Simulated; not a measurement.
# AgGaSe2, r2SCAN: a self-consistent calculation at fixed positions

Program: an electronic-structure code (development build), plane waves with its own PAW datasets. The cell is a known structure type with other elements put in, at an estimated volume. It was generated, and needn't be a real material.

## Input

Lengths are in Å, energies in eV and positions fractional. Keys for the starting density, mixing and convergence are left out.

```yaml
crystal:
  lattice:
    - [1.89746, 3.286496, 0.0]
    - [-1.89746, 3.286496, 0.0]
    - [-1.89746, 1.095495, 7.207652]
  atoms:
    - { symbol: Ag, position: [0.1518, 0.6964, 0.4554] }
    - { symbol: Ga, position: [0.0, 0.0, 0.0] }
    - { symbol: Se, position: [0.2694, 0.4612, 0.8082] }
    - { symbol: Se, position: [0.7335, 0.533, 0.2005] }
kpoints:
  mp_grid: { grid: [6, 6, 3], shift: [0.0, 0.0, 0.5] }
magnetization:
  spin_polarized: false
scf:
  occupations: { method: fermi_dirac }
  lower_state_search: "off"
hamiltonian:
  pseudopotentials: { kind: paw }
  xc: r2scan
basis:
  ecutwfc: 500
```

## Result

- Free energy: -22351.8141 eV per cell, -5587.9535 eV per atom (its zero depends on the PAW datasets)
- Energy extrapolated to zero smearing: -22351.8115 eV per cell
- Valence electrons: 64
- k-points at the start of the run: 34
- Spin: not polarised

Electrons near each atom are the smooth valence density's integral over a sphere (radii in Å: Ag 1.40, Ga 1.40, Se 1.40). The spheres may overlap, only waves up to 11 Å⁻¹ are summed, and the values aren't ionic charges.

| Atom | Electrons |
|---|---|
| Ag 1 | 17.90 |
| Ga 2 | 11.97 |
| Se 3 | 15.14 |
| Se 4 | 15.14 |

Long-wave Fourier components of the smooth valence density, as the integral over the cell of the density times exp(-iG·r), in electrons:

| h k l | d, Å | Re | Im |
|---|---|---|---|
| 0 0 1 | 7.208 | 4.94 | -5.09 |
| 0 0 2 | 3.604 | 2.99 | 8.55 |
| 1 1 0 | 3.249 | 14.5 | 10.8 |
| 0 1 1 | 3.249 | 14.5 | -10.8 |
| 1 0 0 | 3.249 | 14.5 | -10.8 |
| 1 1 1 | 3.144 | -17.0 | -11.9 |
| 0 1 0 | 3.144 | -17.0 | 11.9 |
| 1 0 -1 | 3.144 | -17.0 | 11.9 |
| 0 1 2 | 2.808 | 18.0 | 6.84 |
| 1 0 1 | 2.808 | 18.0 | 6.84 |
| 1 1 -1 | 2.808 | 18.0 | -6.84 |
| 0 1 -1 | 2.617 | -1.60 | -11.8 |
| 1 0 -2 | 2.617 | -1.60 | -11.8 |
| 1 1 2 | 2.617 | -1.60 | 11.8 |

This state isn't known to be the ground state.
